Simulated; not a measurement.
# Ca2Ta2N4, PBE: a self-consistent calculation at fixed positions

Program: an electronic-structure code (development build), plane waves with its own PAW datasets. The cell is a known structure type with other elements put in, at an estimated volume. It was generated, and needn't be a real material.

## Input

Lengths are in Å, energies in eV and positions fractional. Keys for the starting density, mixing and convergence are left out.

```yaml
crystal:
  lattice:
    - [4.037823, 0.0, 0.0]
    - [0.0, 3.706714, 0.0]
    - [0.0, 0.0, 7.737151]
  atoms:
    - { symbol: Ca, position: [0.086, 0.0, 0.849] }
    - { symbol: Ca, position: [0.586, 0.5, 0.151] }
    - { symbol: Ta, position: [0.082, 0.0, 0.41] }
    - { symbol: Ta, position: [0.582, 0.5, 0.59] }
    - { symbol: "N", position: [0.5884, 0.0, 0.4726] }
    - { symbol: "N", position: [0.0884, 0.5, 0.5274] }
    - { symbol: "N", position: [0.1197, 0.0, 0.1627] }
    - { symbol: "N", position: [0.6197, 0.5, 0.8373] }
kpoints:
  mp_grid: { grid: [5, 5, 3], shift: [0.5, 0.0, 0.5] }
magnetization:
  spin_polarized: false
scf:
  occupations: { method: fermi_dirac }
  lower_state_search: "off"
hamiltonian:
  pseudopotentials: { kind: paw }
  xc: pbe
basis:
  ecutwfc: 420
```

## Result

- Free energy: -25042.2302 eV per cell, -3130.2788 eV per atom (its zero depends on the PAW datasets)
- Energy extrapolated to zero smearing: -25042.1760 eV per cell
- Valence electrons: 66
- k-points at the start of the run: 18
- Spin: not polarised

Electrons near each atom are the smooth valence density's integral over a sphere (radii in Å: Ca 1.40, Ta 1.40, N 1.02). The spheres may overlap, only waves up to 11 Å⁻¹ are summed, and the values aren't ionic charges.

| Atom | Electrons |
|---|---|
| Ca 1 | 8.50 |
| Ca 2 | 8.50 |
| Ta 3 | 12.00 |
| Ta 4 | 12.00 |
| N 5 | 5.17 |
| N 6 | 5.17 |
| N 7 | 4.86 |
| N 8 | 4.86 |

Long-wave Fourier components of the smooth valence density, as its integral over the cell times exp(-iG·r), in electrons:

| h k l | d, Å | Re | Im |
|---|---|---|---|
| 0 0 1 | 7.737 | -13.4 | 0.00 |
| 0 0 2 | 3.869 | 6.66 | 0.00 |
| 1 0 1 | 3.580 | -2.70 | -2.18 |
| 1 0 -1 | 3.580 | 2.70 | 2.18 |
| 0 1 1 | 3.343 | 0.00 | -5.72 |
| 0 1 -1 | 3.343 | 0.00 | 5.72 |
| 1 0 2 | 2.793 | 5.32 | 11.9 |
| 1 0 -2 | 2.793 | -5.32 | -11.9 |
| 1 1 0 | 2.731 | 18.3 | -12.1 |
| 1 -1 0 | 2.731 | 18.3 | -12.1 |
| 0 1 2 | 2.676 | 0.00 | 16.6 |
| 0 1 -2 | 2.676 | 0.00 | -16.6 |
| 0 0 3 | 2.579 | -19.5 | 0.00 |
| 1 1 1 | 2.575 | 4.35 | -3.75 |

This state isn't known to be the ground state.
